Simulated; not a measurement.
# Ti2Cs2S4, a composed functional: a self-consistent calculation at fixed positions

Program: an electronic-structure code (development build), plane waves with its own PAW datasets. The cell is a known structure type with other elements put in, at an estimated volume. It was generated, and needn't be a real material.

## Input

Lengths are in Å, energies in eV and positions fractional. Keys for the starting density, mixing and convergence are left out.

```yaml
crystal:
  lattice:
    - [3.64458529, 5.91620675, 0.0]
    - [3.64458529, -5.91620675, 0.0]
    - [2.05274507, 0.0, -5.08073251]
  atoms:
    - { symbol: Ti, position: [0.9976, 0.0024, 0.75] }
    - { symbol: Ti, position: [0.0024, 0.9976, 0.25] }
    - { symbol: Cs, position: [0.3553, 0.6447, 0.75] }
    - { symbol: Cs, position: [0.6447, 0.3553, 0.25] }
    - { symbol: S, position: [0.2966, 0.0844, 0.9019] }
    - { symbol: S, position: [0.9156, 0.7034, 0.5981] }
    - { symbol: S, position: [0.7034, 0.9156, 0.0981] }
    - { symbol: S, position: [0.0844, 0.2966, 0.4019] }
kpoints:
  mp_grid: { grid: [3, 3, 4], shift: [0.0, 0.0, 0.0] }
magnetization:
  spin_polarized: false
scf:
  occupations: { method: fermi_dirac, width: 0.0574 }
  lower_state_search: "off"
hamiltonian:
  pseudopotentials: { kind: paw }
  xc: { exchange: slater, correlation: pbe }
basis:
  ecutwfc: 420
```

## Result

- Free energy: -19159.4411 eV per cell, -2394.9301 eV per atom (its zero depends on the PAW datasets)
- Energy extrapolated to zero smearing: -19159.4202 eV per cell
- Valence electrons: 66
- k-points at the start of the run: 14
- Spin: not polarised

Electrons near each atom are the smooth valence density's integral over a sphere (radii in Å: Ti 1.40, Cs 1.40, S 1.32). The spheres may overlap, only waves up to 11 Å⁻¹ are summed, and the values aren't ionic charges.

| Atom | Electrons |
|---|---|
| Ti 1 | 11.53 |
| Ti 2 | 11.53 |
| Cs 3 | 6.66 |
| Cs 4 | 6.66 |
| S 5 | 5.40 |
| S 6 | 5.40 |
| S 7 | 5.40 |
| S 8 | 5.40 |

Long-wave Fourier components of the smooth valence density, as its integral over the cell times exp(-iG·r), in electrons:

| h k l | d, Å | Re | Im |
|---|---|---|---|
| 1 -1 0 | 5.916 | 22.0 | 0.00 |
| 0 1 0 | 5.869 | 18.2 | 0.00 |
| 1 0 0 | 5.869 | 18.2 | 0.00 |
| 0 1 1 | 4.665 | -2.45 | 0.00 |
| 1 0 1 | 4.665 | 2.45 | 0.00 |
| 1 -1 1 | 3.854 | -0.89 | 0.00 |
| 1 -1 -1 | 3.854 | 0.89 | 0.00 |
| 1 -2 0 | 3.406 | 20.9 | 0.00 |
| 2 -1 0 | 3.406 | 20.9 | 0.00 |
| 1 1 0 | 3.379 | 14.2 | 0.00 |
| 0 1 -1 | 3.341 | 12.9 | 0.00 |
| 1 0 -1 | 3.341 | -12.9 | 0.00 |
| 1 -2 -1 | 3.114 | 3.59 | 0.00 |
| 2 -1 1 | 3.114 | -3.59 | 0.00 |

This state isn't known to be the ground state.
